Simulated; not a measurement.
# TbN, BLYP +U with spin-orbit coupling: a self-consistent calculation at fixed positions

Program: an electronic-structure code (development build), plane waves with its own PAW datasets. The cell is strained, with displaced atoms. It was generated, and needn't be a real material.

## Input

Lengths are in Å, energies in eV and positions fractional. Keys for the starting density, mixing and convergence are left out.

```yaml
crystal:
  lattice:
    - [0.00216, 2.573354, 2.481047]
    - [2.433119, 0.057815, 2.425392]
    - [2.463175, 2.547755, 0.027759]
  atoms:
    - { symbol: Tb, position: [0.000608, 0.984462, 0.004759], spin: 6, spin_axis: [0.0006, 0.7199, 0.69408] }
    - { symbol: "N", position: [0.501784, 0.512734, 0.506195] }
kpoints:
  mp_grid: { grid: [6, 6, 6], shift: [0.5, 0.0, 0.0] }
magnetization:
  noncollinear: true
  spin_orbit: true
scf:
  occupations: { method: fermi_dirac }
hamiltonian:
  pseudopotentials: { kind: paw_fr }
  xc: blyp
  hubbard:
    projectors: all-electron-ortho-atomic
    sites: [{ species: Tb, l: f, u_eff: 4.82 }]
basis:
  ecutwfc: 420
```

## Result

- Free energy: -10364.8009 eV per cell, -5182.4004 eV per atom (its zero depends on the PAW datasets)
- Energy extrapolated to zero smearing: -10364.8003 eV per cell
- Valence electrons: 24
- k-points at the start of the run: 216
- Spin: spinor wavefunctions
- Total spin moment of the cell: about (-1.8, 3.1, 4.7) μB

Electrons near each atom are the smooth valence density's integral over a sphere (radii in Å: Tb 1.40, N 1.02). The spheres may overlap, only waves up to 11 Å⁻¹ are summed, and the values aren't ionic charges. The spin moments are the program's own, under a smooth weight round each atom that overlaps its neighbours', so an atom can show some of a neighbour's spin and they needn't add up to the total.

| Atom | Electrons | Spin moment (x, y, z), μB |
|---|---|---|
| Tb 1 | 16.85 | -1.77, 2.98, 4.54 |
| N 2 | 4.86 | -0.01, 0.03, 0.04 |

Eigenvalues of the Hubbard occupation matrices (spin and orbital together):

- Tb 1 4f: 0.01 0.01 0.01 0.01 0.02 0.02 0.99 0.99 0.99 1.00 1.00 1.00 1.00 1.00

Long-wave Fourier components of the smooth valence density, as its integral over the cell times exp(-iG·r), in electrons:

| h k l | d, Å | Re | Im |
|---|---|---|---|
| 1 1 1 | 2.886 | 7.75 | 1.17 |
| 1 0 0 | 2.884 | 7.74 | 0.00 |
| 0 0 1 | 2.845 | 7.66 | -0.20 |
| 0 1 0 | 2.799 | 7.53 | 1.33 |
| 1 0 1 | 2.530 | 13.0 | -0.49 |
| 0 1 1 | 2.447 | 12.5 | 0.29 |
| 1 1 0 | 2.438 | 12.4 | 0.62 |
| 2 1 1 | 1.786 | 7.98 | 0.15 |
| 1 1 2 | 1.771 | 7.85 | -0.06 |
| 1 -1 0 | 1.747 | 7.66 | -0.52 |
| 1 0 -1 | 1.737 | 7.59 | 0.20 |
| 0 1 -1 | 1.727 | 7.46 | 0.70 |
| 1 2 1 | 1.717 | 7.31 | 0.65 |
| 2 1 2 | 1.534 | 3.78 | 0.33 |

This state isn't known to be the ground state. An open f shell has many self-consistent states, and a run often ends in a higher one.
